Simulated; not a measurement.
# Sm2Cd2O3CoNd, r2SCAN: a self-consistent calculation at fixed positions

Program: an electronic-structure code (development build), plane waves with its own PAW datasets. The cell is a stack of two films. It was generated, and needn't be a real material.

## Input

Lengths are in Å, energies in eV and positions fractional. Keys for the starting density, mixing and convergence are left out.

```yaml
crystal:
  lattice:
    - [3.829511, 0.007382, 0.028296]
    - [0.007382, 3.801774, -0.00923]
    - [0.091712, -0.029917, 12.336855]
  atoms:
    - { symbol: Sm, position: [0.392141, 0.886115, 0.074285] }
    - { symbol: Sm, position: [0.438298, 0.886451, 0.387061] }
    - { symbol: Cd, position: [0.907652, 0.3781, 0.224447] }
    - { symbol: Cd, position: [0.912116, 0.36531, 0.536867] }
    - { symbol: O, position: [0.422137, 0.044531, 0.881552] }
    - { symbol: O, position: [0.884428, 0.051512, 0.731466] }
    - { symbol: O, position: [0.43421, 0.549596, 0.740599] }
    - { symbol: Co, position: [0.435063, 0.005444, 0.736184] }
    - { symbol: Nd, position: [0.949989, 0.521823, 0.876079] }
kpoints:
  mp_grid: { grid: [5, 5, 2], shift: [0.5, 0.0, 0.5] }
magnetization:
  spin_polarized: false
scf:
  occupations: { method: fermi_dirac }
  lower_state_search: standard
hamiltonian:
  pseudopotentials: { kind: paw }
  xc: r2scan
basis:
  ecutwfc: 500
```

## Result

- Free energy: -47224.8342 eV per cell, -5247.2038 eV per atom (its zero depends on the PAW datasets)
- Energy extrapolated to zero smearing: -47224.5031 eV per cell
- Valence electrons: 121
- k-points at the start of the run: 25
- Spin: not polarised

Electrons near each atom are the smooth valence density's integral over a sphere (radii in Å: Sm 1.40, Cd 1.40, O 0.95, Co 1.39, Nd 1.40). The spheres may overlap, only waves up to 11 Å⁻¹ are summed, and the values aren't ionic charges.

| Atom | Electrons |
|---|---|
| Sm 1 | 13.73 |
| Sm 2 | 13.68 |
| Cd 3 | 18.83 |
| Cd 4 | 18.66 |
| O 5 | 5.70 |
| O 6 | 5.72 |
| O 7 | 5.74 |
| Co 8 | 18.12 |
| Nd 9 | 11.49 |

Long-wave Fourier components of the smooth valence density, as its integral over the cell times exp(-iG·r), in electrons:

| h k l | d, Å | Re | Im |
|---|---|---|---|
| 0 0 1 | 12.336 | -2.48 | 10.1 |
| 0 0 2 | 6.168 | -16.9 | 0.95 |
| 0 0 3 | 4.112 | -15.0 | -9.23 |
| 1 0 0 | 3.829 | -1.81 | 2.09 |
| 0 1 0 | 3.802 | 4.74 | -9.25 |
| 1 0 1 | 3.672 | -2.34 | -19.6 |
| 1 0 -1 | 3.642 | -12.1 | 1.79 |
| 0 1 -1 | 3.638 | 5.21 | -0.91 |
| 0 1 1 | 3.628 | 5.59 | 21.2 |
| 1 0 2 | 3.275 | 10.4 | -8.43 |
| 0 1 -2 | 3.243 | 3.08 | 1.31 |
| 1 0 -2 | 3.232 | 2.10 | 6.44 |
| 0 1 2 | 3.229 | -14.6 | 8.12 |
| 0 0 4 | 3.084 | 17.4 | -0.23 |

This state isn't known to be the ground state.
